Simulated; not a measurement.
# O3LaV, PBEsol with spin-orbit coupling: a self-consistent calculation at fixed positions

Program: an electronic-structure code (development build), plane waves with its own PAW datasets. The cell is strained, with displaced atoms. It was generated, and needn't be a real material.

## Input

Lengths are in Å, energies in eV and positions fractional. Keys for the starting density, mixing and convergence are left out.

```yaml
crystal:
  lattice:
    - [3.948269, -0.031829, -0.031839]
    - [-0.031829, 3.988686, -0.136521]
    - [-0.031839, -0.136521, 3.892839]
  atoms:
    - { symbol: O, position: [0.489802, 0.480494, 0.020979] }
    - { symbol: O, position: [0.971667, 0.518863, 0.468346] }
    - { symbol: O, position: [0.464628, 0.977615, 0.541171] }
    - { symbol: La, position: [0.992027, 0.986186, 0.958383] }
    - { symbol: V, position: [0.519039, 0.514025, 0.494448], spin: 2, spin_axis: [-0.00817, -0.03505, 0.99935] }
kpoints:
  mp_grid: { grid: [5, 5, 5], shift: [0.5, 0.0, 0.0] }
magnetization:
  noncollinear: true
  spin_orbit: true
scf:
  occupations: { method: cold, width: 0.0149 }
hamiltonian:
  pseudopotentials: { kind: paw_fr }
  xc: pbesol
basis:
  ecutwfc: 420
```

## Result

- Free energy: -10740.7754 eV per cell, -2148.1551 eV per atom (its zero depends on the PAW datasets)
- Energy extrapolated to zero smearing: -10740.7754 eV per cell
- Valence electrons: 42
- k-points at the start of the run: 125
- Spin: spinor wavefunctions
- Total spin moment of the cell: about (0.2, -1.0, 1.5) μB

Electrons near each atom are the smooth valence density's integral over a sphere (radii in Å: O 0.95, La 1.40, V 1.40). The spheres may overlap, only waves up to 11 Å⁻¹ are summed, and the values aren't ionic charges. The spin moments are the program's own, under a smooth weight round each atom that overlaps its neighbours', so an atom can show some of a neighbour's spin and they needn't add up to the total.

| Atom | Electrons | Spin moment (x, y, z), μB |
|---|---|---|
| O 1 | 5.70 | 0.02, -0.10, 0.14 |
| O 2 | 5.73 | 0.03, -0.11, 0.17 |
| O 3 | 5.71 | 0.03, -0.11, 0.16 |
| La 4 | 8.15 | 0.01, -0.05, 0.08 |
| V 5 | 13.56 | 0.19, -0.76, 1.12 |

Long-wave Fourier components of the smooth valence density, as its integral over the cell times exp(-iG·r), in electrons:

| h k l | d, Å | Re | Im |
|---|---|---|---|
| 0 1 0 | 3.981 | -9.00 | 2.10 |
| 1 0 0 | 3.947 | -8.93 | 0.91 |
| 0 0 1 | 3.885 | -9.00 | 0.81 |
| 0 1 -1 | 2.882 | 7.60 | -5.87 |
| 1 -1 0 | 2.827 | 7.44 | -2.27 |
| 1 0 -1 | 2.793 | 6.56 | -0.73 |
| 1 1 0 | 2.780 | 7.06 | -2.14 |
| 1 0 1 | 2.746 | 7.06 | -1.05 |
| 0 1 1 | 2.689 | 6.54 | 1.58 |
| 1 1 -1 | 2.328 | 5.83 | 4.14 |
| 1 -1 1 | 2.327 | 5.93 | 0.90 |
| 1 -1 -1 | 2.247 | 5.81 | 1.60 |
| 1 1 1 | 2.199 | 5.67 | 3.30 |
| 0 2 0 | 1.990 | 15.6 | 0.11 |

This state isn't known to be the ground state.
